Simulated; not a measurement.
# Cd2Se2, a composed functional: a self-consistent calculation at fixed positions

Program: an electronic-structure code (development build), plane waves with its own PAW datasets. The cell matches entry 9008863 of the Crystallography Open Database, at 1.015 times its volume per atom.

## Input

Lengths are in Å, energies in eV and positions fractional. Keys for the starting density, mixing and convergence are left out.

```yaml
crystal:
  lattice:
    - [4.32174619, 0.0, 0.0]
    - [-2.16087309, 3.74274275, 0.0]
    - [0.0, 0.0, 7.05550191]
  atoms:
    - { symbol: Cd, position: [0.33333, 0.66667, 0.0] }
    - { symbol: Cd, position: [0.66666, 0.33333, 0.5] }
    - { symbol: Se, position: [0.33333, 0.66667, 0.385] }
    - { symbol: Se, position: [0.66666, 0.33333, 0.885] }
kpoints:
  mp_grid: { grid: [5, 5, 3], shift: [0.0, 0.0, 0.0] }
magnetization:
  spin_polarized: false
scf:
  occupations: { method: fermi_dirac }
  lower_state_search: "off"
hamiltonian:
  pseudopotentials: { kind: paw }
  xc: { exchange: { slater: 0.48, rpw86: 0.52 }, correlation: pbesol }
basis:
  ecutwfc: 420
```

## Result

- Free energy: -27261.6478 eV per cell, -6815.4120 eV per atom (its zero depends on the PAW datasets)
- Energy extrapolated to zero smearing: -27261.6454 eV per cell
- Valence electrons: 72
- k-points at the start of the run: 10
- Spin: not polarised

Electrons near each atom are the smooth valence density's integral over a sphere (radii in Å: Cd 1.40, Se 1.40). The spheres may overlap, only waves up to 11 Å⁻¹ are summed, and the values aren't ionic charges.

| Atom | Electrons |
|---|---|
| Cd 1 | 18.76 |
| Cd 2 | 18.76 |
| Se 3 | 15.04 |
| Se 4 | 15.04 |

Long-wave Fourier components of the smooth valence density, as its integral over the cell times exp(-iG·r), in electrons:

| h k l | d, Å | Re | Im |
|---|---|---|---|
| 0 1 0 | 3.743 | -27.6 | 0.00 |
| 1 -1 0 | 3.743 | -27.6 | 0.00 |
| 1 0 0 | 3.743 | -27.6 | 0.00 |
| 0 0 2 | 3.528 | 32.5 | 23.8 |
| 0 1 1 | 3.306 | 13.2 | 9.68 |
| 0 1 -1 | 3.306 | -13.2 | 9.68 |
| 1 -1 1 | 3.306 | 13.2 | 9.68 |
| 1 -1 -1 | 3.306 | -13.2 | 9.68 |
| 1 0 1 | 3.306 | -13.2 | -9.68 |
| 1 0 -1 | 3.306 | 13.2 | -9.68 |
| 0 1 2 | 2.567 | -13.2 | -9.64 |
| 0 1 -2 | 2.567 | -13.2 | 9.64 |
| 1 -1 2 | 2.567 | -13.2 | -9.64 |
| 1 -1 -2 | 2.567 | -13.2 | 9.64 |

This state isn't known to be the ground state.
